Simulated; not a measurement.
# O2Pa2, PBE: a self-consistent calculation at fixed positions

Program: an electronic-structure code (development build), plane waves with its own PAW datasets. The cell is disordered. It was generated, and needn't be a real material.

## Input

Lengths are in Å, energies in eV and positions fractional. Keys for the starting density, mixing and convergence are left out.

```yaml
crystal:
  lattice:
    - [3.493515, 0.10157, -0.116165]
    - [0.146469, 3.635477, -0.277348]
    - [1.019699, 0.540924, 5.03713]
  atoms:
    - { symbol: O, position: [0.264096, 0.377928, 0.469311] }
    - { symbol: O, position: [0.589575, 0.445029, 0.780498] }
    - { symbol: Pa, position: [0.024941, 0.456216, 0.064801] }
    - { symbol: Pa, position: [0.792749, 0.944582, 0.537122] }
kpoints:
  mp_grid: { grid: [5, 5, 4], shift: [0.0, 0.0, 0.5] }
magnetization:
  spin_polarized: false
scf:
  occupations: { method: fermi_dirac }
  lower_state_search: "off"
hamiltonian:
  pseudopotentials: { kind: paw }
  xc: pbe
basis:
  ecutwfc: 420
```

## Result

- Free energy: -28432.9798 eV per cell, -7108.2449 eV per atom (its zero depends on the PAW datasets)
- Energy extrapolated to zero smearing: -28432.8651 eV per cell
- Valence electrons: 38
- k-points at the start of the run: 50
- Spin: not polarised

Electrons near each atom are the smooth valence density's integral over a sphere (radii in Å: O 0.95, Pa 1.40). The spheres may overlap, only waves up to 11 Å⁻¹ are summed, and the values aren't ionic charges.

| Atom | Electrons |
|---|---|
| O 1 | 5.70 |
| O 2 | 5.84 |
| Pa 3 | 9.97 |
| Pa 4 | 10.01 |

Long-wave Fourier components of the smooth valence density, as the integral over the cell of the density times exp(-iG·r), in electrons:

| h k l | d, Å | Re | Im |
|---|---|---|---|
| 0 0 1 | 5.093 | -4.72 | 2.73 |
| 0 1 0 | 3.638 | -8.09 | -4.55 |
| 1 0 0 | 3.440 | 3.09 | 2.61 |
| 1 0 1 | 3.098 | -1.71 | -5.95 |
| 0 1 1 | 2.998 | -6.02 | -0.64 |
| 0 1 -1 | 2.924 | -5.70 | 0.90 |
| 1 0 -1 | 2.654 | 6.02 | 5.01 |
| 1 1 0 | 2.586 | -2.31 | 5.36 |
| 0 0 2 | 2.546 | 5.21 | -0.96 |
| 1 1 1 | 2.452 | 1.04 | -1.09 |
| 1 -1 0 | 2.421 | 4.24 | 3.12 |
| 1 -1 1 | 2.275 | -2.55 | -0.93 |
| 1 0 2 | 2.231 | 5.89 | -6.21 |
| 1 1 -1 | 2.183 | 0.29 | -9.77 |

This state isn't known to be the ground state.
